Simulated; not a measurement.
# W10Lu2, a composed functional: a self-consistent calculation at fixed positions

Program: an electronic-structure code (development build), plane waves with its own PAW datasets. The cell is a known structure type with other elements put in, at an estimated volume. It was generated, and needn't be a real material.

## Input

Lengths are in Å, energies in eV and positions fractional. Keys for the starting density, mixing and convergence are left out.

```yaml
crystal:
  lattice:
    - [5.387656, 0.0, 0.0]
    - [-2.693828, 4.665849, 0.0]
    - [0.0, 0.0, 8.899086]
  atoms:
    - { symbol: W, position: [0.3333, 0.6667, 0.642] }
    - { symbol: W, position: [0.6666, 0.3333, 0.142] }
    - { symbol: W, position: [0.167, 0.833, 0.953] }
    - { symbol: W, position: [0.334, 0.167, 0.453] }
    - { symbol: W, position: [0.167, 0.334, 0.953] }
    - { symbol: W, position: [0.833, 0.167, 0.453] }
    - { symbol: W, position: [0.666, 0.833, 0.953] }
    - { symbol: W, position: [0.833, 0.666, 0.453] }
    - { symbol: W, position: [0.0, 0.0, 0.185] }
    - { symbol: W, position: [0.0, 0.0, 0.685] }
    - { symbol: Lu, position: [0.3333, 0.6667, 0.25] }
    - { symbol: Lu, position: [0.6666, 0.3333, 0.75] }
kpoints:
  mp_grid: { grid: [4, 4, 2], shift: [0.0, 0.0, 0.5] }
magnetization:
  spin_polarized: false
scf:
  occupations: { method: fermi_dirac }
  lower_state_search: "off"
hamiltonian:
  pseudopotentials: { kind: paw }
  xc:
    exchange: { pbe: { weight: 1.0, kappa: 1.277, mu: 0.1152 } }
    correlation: { pbe: { weight: 1.0, beta: 0.0503 } }
basis:
  ecutwfc: 420
```

## Result

- Free energy: -131626.8134 eV per cell, -10968.9011 eV per atom (its zero depends on the PAW datasets)
- Energy extrapolated to zero smearing: -131626.7257 eV per cell
- Valence electrons: 190
- k-points at the start of the run: 10
- Spin: not polarised

Electrons near each atom are the smooth valence density's integral over a sphere (radii in Å: W 1.40, Lu 1.40). The spheres may overlap, only waves up to 11 Å⁻¹ are summed, and the values aren't ionic charges.

| Atom | Electrons |
|---|---|
| W 1 | 12.00 |
| W 2 | 12.00 |
| W 3 | 12.62 |
| W 4 | 12.62 |
| W 5 | 12.62 |
| W 6 | 12.62 |
| W 7 | 12.62 |
| W 8 | 12.62 |
| W 9 | 12.67 |
| W 10 | 12.67 |
| Lu 11 | 23.00 |
| Lu 12 | 23.00 |

Long-wave Fourier components of the smooth valence density, as its integral over the cell times exp(-iG·r), in electrons:

| h k l | d, Å | Re | Im |
|---|---|---|---|
| 0 1 0 | 4.666 | 0.05 | 0.00 |
| 1 0 0 | 4.666 | 0.04 | -0.01 |
| 1 -1 0 | 4.666 | 0.04 | -0.01 |
| 0 0 2 | 4.449 | -8.51 | -0.69 |
| 0 1 1 | 4.132 | 16.7 | 5.73 |
| 0 1 -1 | 4.132 | -16.7 | 5.73 |
| 1 0 1 | 4.132 | -16.7 | -5.74 |
| 1 0 -1 | 4.132 | 16.7 | -5.73 |
| 1 -1 1 | 4.132 | 16.7 | 5.74 |
| 1 -1 -1 | 4.132 | -16.7 | 5.73 |
| 0 1 2 | 3.220 | 15.2 | 0.44 |
| 0 1 -2 | 3.220 | 15.2 | -0.44 |
| 1 0 2 | 3.220 | 15.2 | 0.45 |
| 1 0 -2 | 3.220 | 15.3 | -0.44 |

This state isn't known to be the ground state.
